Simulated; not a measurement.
# Li2CuO2, HSE06: a self-consistent calculation at fixed positions

Program: an electronic-structure code (development build), plane waves with its own PAW datasets. The cell is strained, with displaced atoms. It was generated, and needn't be a real material.

## Input

Lengths are in Å, energies in eV and positions fractional. Keys for the starting density, mixing and convergence are left out.

```yaml
crystal:
  lattice:
    - [-0.015177, 2.750386, -0.024576]
    - [3.585416, -0.019411, -0.030642]
    - [1.824421, 1.405804, -4.640022]
  atoms:
    - { symbol: Li, position: [0.274494, 0.807538, 0.442487] }
    - { symbol: Li, position: [0.705912, 0.214424, 0.59175] }
    - { symbol: Cu, position: [0.982981, 0.516944, 0.979418], spin: 1.0 }
    - { symbol: O, position: [0.416151, 0.352064, 0.278062] }
    - { symbol: O, position: [0.64215, 0.607369, 0.736617] }
kpoints:
  mp_grid: { grid: [4, 3, 2], shift: [0, 0, 0] }
magnetization:
  spin_polarized: true
scf:
  occupations: { method: cold, width: 0.0253 }
hamiltonian:
  pseudopotentials: { kind: paw }
  xc: hse06
basis:
  ecutwfc: 420
```

## Result

The hybrid ran on the mesh above. Its free energy and density were then corrected to a 7×5×4 mesh, by adding the change that a PBE run showed between the two meshes.

- Free energy: -8169.5078 eV per cell, -1633.9016 eV per atom (its zero depends on the PAW datasets)
- Valence electrons: 37
- k-points at the start of the run: 14
- Spin: collinear
- Total spin moment of the cell: about 1.0 μB

Electrons near each atom are the smooth valence density's integral over a sphere (radii in Å: Li 1.40, Cu 1.40, O 0.95). The spheres may overlap, only waves up to 11 Å⁻¹ are summed, and the values aren't ionic charges. The spin moments are the program's own, from other spheres that don't overlap.

| Atom | Electrons | Spin moment, μB |
|---|---|---|
| Li 1 | 4.13 | 0.00 |
| Li 2 | 4.02 | 0.00 |
| Cu 3 | 20.04 | 0.68 |
| O 4 | 5.80 | 0.14 |
| O 5 | 5.92 | 0.14 |

Long-wave Fourier components of the smooth valence density, as its integral over the cell times exp(-iG·r), in electrons:

| h k l | d, Å | Re | Im |
|---|---|---|---|
| 0 0 1 | 4.611 | 10.9 | 2.60 |
| 0 1 1 | 3.361 | -20.5 | -0.97 |
| 0 1 0 | 3.322 | -20.5 | 0.65 |
| 1 0 1 | 2.648 | 7.89 | 4.27 |
| 1 0 0 | 2.623 | 6.52 | 2.57 |
| 0 1 2 | 2.354 | -8.03 | -1.16 |
| 0 1 -1 | 2.314 | -8.63 | 3.92 |
| 0 0 2 | 2.306 | 7.07 | 3.48 |
| 1 -1 0 | 2.194 | -8.54 | -5.12 |
| 1 1 1 | 2.170 | -8.52 | -1.87 |
| 1 0 2 | 2.068 | 18.6 | 2.30 |
| 1 0 -1 | 2.032 | 18.1 | -0.59 |
| 1 -1 1 | 1.984 | -9.33 | -3.24 |
| 1 1 2 | 1.982 | -10.2 | -3.19 |

This state isn't known to be the ground state.
